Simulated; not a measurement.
# CrAs, PBE: a self-consistent calculation at fixed positions

Program: an electronic-structure code (development build), plane waves with its own PAW datasets. The cell is a known structure type with other elements put in, at an estimated volume. It was generated, and needn't be a real material.

## Input

Lengths are in Å, energies in eV and positions fractional. Keys for the starting density, mixing and convergence are left out.

```yaml
crystal:
  lattice:
    - [0.0, 2.60740203, 2.60740203]
    - [2.60740203, 0.0, 2.60740203]
    - [2.60740203, 2.60740203, 0.0]
  atoms:
    - { symbol: Cr, position: [0.0, 0.0, 0.0], spin: 3.0 }
    - { symbol: As, position: [0.5, 0.5, 0.5] }
kpoints:
  mp_grid: { grid: [6, 6, 6], shift: [0.0, 0.0, 0.0] }
magnetization:
  spin_polarized: true
scf:
  occupations: { method: fermi_dirac }
hamiltonian:
  pseudopotentials: { kind: paw }
  xc: pbe
basis:
  ecutwfc: 420
```

## Result

- Free energy: -8233.8814 eV per cell, -4116.9407 eV per atom (its zero depends on the PAW datasets)
- Energy extrapolated to zero smearing: -8233.8611 eV per cell
- Valence electrons: 29
- k-points at the start of the run: 16
- Spin: collinear
- Total spin moment of the cell: about 3.0 μB

Electrons near each atom are the smooth valence density's integral over a sphere (radii in Å: Cr 1.40, As 1.40). The spheres may overlap, only waves up to 11 Å⁻¹ are summed, and the values aren't ionic charges. The spin moments are the program's own, from other spheres that don't overlap.

| Atom | Electrons | Spin moment, μB |
|---|---|---|
| Cr 1 | 13.14 | 2.93 |
| As 2 | 14.22 | -0.18 |

Long-wave Fourier components of the smooth valence density, as the integral over the cell of the density times exp(-iG·r), in electrons:

| h k l | d, Å | Re | Im |
|---|---|---|---|
| 0 0 1 | 3.011 | -0.70 | 0.00 |
| 0 1 0 | 3.011 | -0.70 | 0.00 |
| 1 0 0 | 3.011 | -0.70 | 0.00 |
| 1 1 1 | 3.011 | -0.70 | 0.00 |
| 0 1 1 | 2.607 | 17.5 | 0.00 |
| 1 0 1 | 2.607 | 17.5 | 0.00 |
| 1 1 0 | 2.607 | 17.5 | 0.00 |
| 1 2 1 | 1.844 | 12.6 | 0.00 |
| 2 1 1 | 1.844 | 12.6 | 0.00 |
| 0 1 -1 | 1.844 | 12.6 | 0.00 |
| 1 0 -1 | 1.844 | 12.6 | 0.00 |
| 1 1 2 | 1.844 | 12.6 | 0.00 |
| 1 -1 0 | 1.844 | 12.6 | 0.00 |
| 1 1 -1 | 1.572 | -0.49 | 0.00 |

This state isn't known to be the ground state.
